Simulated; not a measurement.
# YHg, PBE with spin-orbit coupling: a self-consistent calculation at fixed positions

Program: an electronic-structure code (development build), plane waves with its own PAW datasets. The cell matches entry 1523310 of the Crystallography Open Database, at 1.021 times its volume per atom.

## Input

Lengths are in Å, energies in eV and positions fractional. Keys for the starting density, mixing and convergence are left out.

```yaml
crystal:
  lattice:
    - [3.707174, 0.0, 0.0]
    - [0.0, 3.707174, 0.0]
    - [0.0, 0.0, 3.707174]
  atoms:
    - { symbol: "Y", position: [0.5, 0.5, 0.5] }
    - { symbol: Hg, position: [0.0, 0.0, 0.0] }
kpoints:
  mp_grid: { grid: [5, 5, 5], shift: [0.0, 0.0, 0.0] }
magnetization:
  noncollinear: true
  spin_orbit: true
scf:
  occupations: { method: methfessel_paxton, width: 0.039 }
hamiltonian:
  pseudopotentials: { kind: paw_fr }
  xc: pbe
basis:
  ecutwfc: 420
```

## Result

- Free energy: -17704.5798 eV per cell, -8852.2899 eV per atom (its zero depends on the PAW datasets)
- Energy extrapolated to zero smearing: -17704.5796 eV per cell
- Valence electrons: 31
- k-points at the start of the run: 10
- Spin: spinor wavefunctions, with every site's spin moment under 0.01 μB

Electrons near each atom are the smooth valence density's integral over a sphere (radii in Å: Y 1.40, Hg 1.40). The spheres may overlap, only waves up to 11 Å⁻¹ are summed, and the values aren't ionic charges.

| Atom | Electrons |
|---|---|
| Y 1 | 8.80 |
| Hg 2 | 18.69 |

Long-wave Fourier components of the smooth valence density, as its integral over the cell times exp(-iG·r), in electrons:

| h k l | d, Å | Re | Im |
|---|---|---|---|
| 0 0 1 | 3.707 | 8.12 | 0.00 |
| 0 1 0 | 3.707 | 8.12 | 0.00 |
| 1 0 0 | 3.707 | 8.12 | 0.00 |
| 0 1 1 | 2.621 | 15.3 | 0.00 |
| 0 1 -1 | 2.621 | 15.3 | 0.00 |
| 1 0 1 | 2.621 | 15.3 | 0.00 |
| 1 0 -1 | 2.621 | 15.3 | 0.00 |
| 1 1 0 | 2.621 | 15.3 | 0.00 |
| 1 -1 0 | 2.621 | 15.3 | 0.00 |
| 1 1 1 | 2.140 | 5.15 | 0.00 |
| 1 1 -1 | 2.140 | 5.15 | 0.00 |
| 1 -1 1 | 2.140 | 5.15 | 0.00 |
| 1 -1 -1 | 2.140 | 5.15 | 0.00 |
| 0 0 2 | 1.854 | 9.15 | 0.00 |

A later search on this cell and these settings reached a state 3.6 meV per atom lower, so the state above isn't the ground state.
